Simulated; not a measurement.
# K2C2, PBE: a self-consistent calculation at fixed positions

Program: an electronic-structure code (development build), plane waves with its own PAW datasets. The cell is a known structure type with other elements put in, at an estimated volume. It was generated, and needn't be a real material.

## Input

Lengths are in Å, energies in eV and positions fractional. Keys for the starting density, mixing and convergence are left out.

```yaml
crystal:
  lattice:
    - [-2.404369, 3.673559, 3.091306]
    - [4.808737, 0.0, 0.0]
    - [2.404369, 3.673559, -3.091306]
  atoms:
    - { symbol: K, position: [0.2446, 0.0, 0.2446] }
    - { symbol: K, position: [0.7554, 0.0, 0.7554] }
    - { symbol: C, position: [0.3886, 0.3886, 0.6114] }
    - { symbol: C, position: [0.6114, 0.6114, 0.3886] }
kpoints:
  mp_grid: { grid: [4, 5, 4], shift: [0.5, 0.0, 0.5] }
magnetization:
  spin_polarized: false
scf:
  occupations: { method: fermi_dirac, width: 0.016 }
  lower_state_search: "off"
hamiltonian:
  pseudopotentials: { kind: paw }
  xc: pbe
basis:
  ecutwfc: 420
```

## Result

- Free energy: -3576.1266 eV per cell, -894.0317 eV per atom (its zero depends on the PAW datasets)
- Energy extrapolated to zero smearing: -3576.1266 eV per cell
- Valence electrons: 26
- k-points at the start of the run: 26
- Spin: not polarised

Electrons near each atom are the smooth valence density's integral over a sphere (radii in Å: K 1.40, C 1.06). The spheres may overlap, only waves up to 11 Å⁻¹ are summed, and the values aren't ionic charges.

| Atom | Electrons |
|---|---|
| K 1 | 7.84 |
| K 2 | 7.84 |
| C 3 | 3.88 |
| C 4 | 3.88 |

Long-wave Fourier components of the smooth valence density, as its integral over the cell times exp(-iG·r), in electrons:

| h k l | d, Å | Re | Im |
|---|---|---|---|
| 0 0 1 | 4.731 | -4.68 | 0.00 |
| 1 0 0 | 4.731 | -4.68 | 0.00 |
| 0 1 1 | 4.024 | 6.72 | 0.00 |
| 1 -1 0 | 4.024 | 6.72 | 0.00 |
| 0 1 0 | 3.796 | 7.68 | 0.00 |
| 1 -1 -1 | 3.796 | 7.68 | 0.00 |
| 1 0 1 | 3.674 | -5.99 | 0.00 |
| 1 0 -1 | 3.091 | 11.0 | 0.00 |
| 0 1 2 | 2.640 | -11.8 | 0.00 |
| 1 1 1 | 2.640 | -11.8 | 0.00 |
| 1 -1 1 | 2.640 | -11.8 | 0.00 |
| 2 -1 0 | 2.640 | -11.8 | 0.00 |
| 0 1 -1 | 2.451 | 0.73 | 0.00 |
| 1 -1 -2 | 2.451 | 0.73 | 0.00 |

This state isn't known to be the ground state.
